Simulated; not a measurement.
# I4Nb4Se3S, LDA: a self-consistent calculation at fixed positions

Program: an electronic-structure code (development build), plane waves with its own PAW datasets. The cell is a crystal's, with a point defect. It was generated, and needn't be a real material.

## Input

Lengths are in Å, energies in eV and positions fractional. Keys for the starting density, mixing and convergence are left out.

```yaml
crystal:
  lattice:
    - [0.004244, 5.288981, 5.268031]
    - [5.24675, 0.015039, 5.257236]
    - [5.248211, 5.279648, 0.013578]
  atoms:
    - { symbol: I, position: [0.139322, 0.160457, 0.096005] }
    - { symbol: I, position: [0.627647, 0.122541, 0.111404] }
    - { symbol: I, position: [0.124743, 0.110921, 0.635201] }
    - { symbol: I, position: [0.131885, 0.615089, 0.099231] }
    - { symbol: Nb, position: [0.388156, 0.379476, 0.425304] }
    - { symbol: Nb, position: [0.80376, 0.393736, 0.375184] }
    - { symbol: Nb, position: [0.398846, 0.42692, 0.771685] }
    - { symbol: Nb, position: [0.405769, 0.799837, 0.396516] }
    - { symbol: Se, position: [0.642258, 0.652279, 0.611975] }
    - { symbol: Se, position: [0.086715, 0.595224, 0.623363] }
    - { symbol: S, position: [0.618012, 0.66389, 0.087435] }
    - { symbol: Se, position: [0.616566, 0.098197, 0.684098] }
kpoints:
  mp_grid: { grid: [3, 3, 3], shift: [0.5, 0.5, 0.0] }
magnetization:
  spin_polarized: false
scf:
  occupations: { method: fermi_dirac, width: 0.024 }
  lower_state_search: "off"
hamiltonian:
  pseudopotentials: { kind: paw }
  xc: lda
basis:
  ecutwfc: 420
```

## Result

- Free energy: -64220.6876 eV per cell, -5351.7240 eV per atom (its zero depends on the PAW datasets)
- Energy extrapolated to zero smearing: -64220.6757 eV per cell
- Valence electrons: 174
- k-points at the start of the run: 14
- Spin: not polarised

Electrons near each atom are the smooth valence density's integral over a sphere (radii in Å: I 1.40, Nb 1.40, Se 1.40, S 1.32). The spheres may overlap, only waves up to 11 Å⁻¹ are summed, and the values aren't ionic charges.

| Atom | Electrons |
|---|---|
| I 1 | 15.22 |
| I 2 | 15.14 |
| I 3 | 15.16 |
| I 4 | 15.18 |
| Nb 5 | 11.53 |
| Nb 6 | 11.37 |
| Nb 7 | 11.74 |
| Nb 8 | 11.47 |
| Se 9 | 15.18 |
| Se 10 | 15.30 |
| S 11 | 5.31 |
| Se 12 | 15.26 |

Long-wave Fourier components of the smooth valence density, as its integral over the cell times exp(-iG·r), in electrons:

| h k l | d, Å | Re | Im |
|---|---|---|---|
| 1 1 1 | 6.085 | -15.1 | 14.6 |
| 1 0 0 | 6.079 | -14.0 | -14.4 |
| 0 0 1 | 6.065 | -21.8 | 6.29 |
| 0 1 0 | 6.062 | -15.2 | -15.2 |
| 1 0 1 | 5.277 | 10.2 | -8.29 |
| 1 1 0 | 5.256 | -4.76 | 8.90 |
| 0 1 1 | 5.245 | 13.1 | -9.15 |
| 2 1 1 | 3.732 | -1.78 | -3.18 |
| 1 1 2 | 3.722 | 9.81 | 7.74 |
| 1 -1 0 | 3.718 | -5.82 | 6.41 |
| 0 1 -1 | 3.715 | 14.3 | -8.10 |
| 1 2 1 | 3.714 | -7.15 | 13.7 |
| 1 0 -1 | 3.712 | 10.4 | -0.72 |
| 2 1 2 | 3.184 | 4.66 | 25.6 |

This state isn't known to be the ground state.
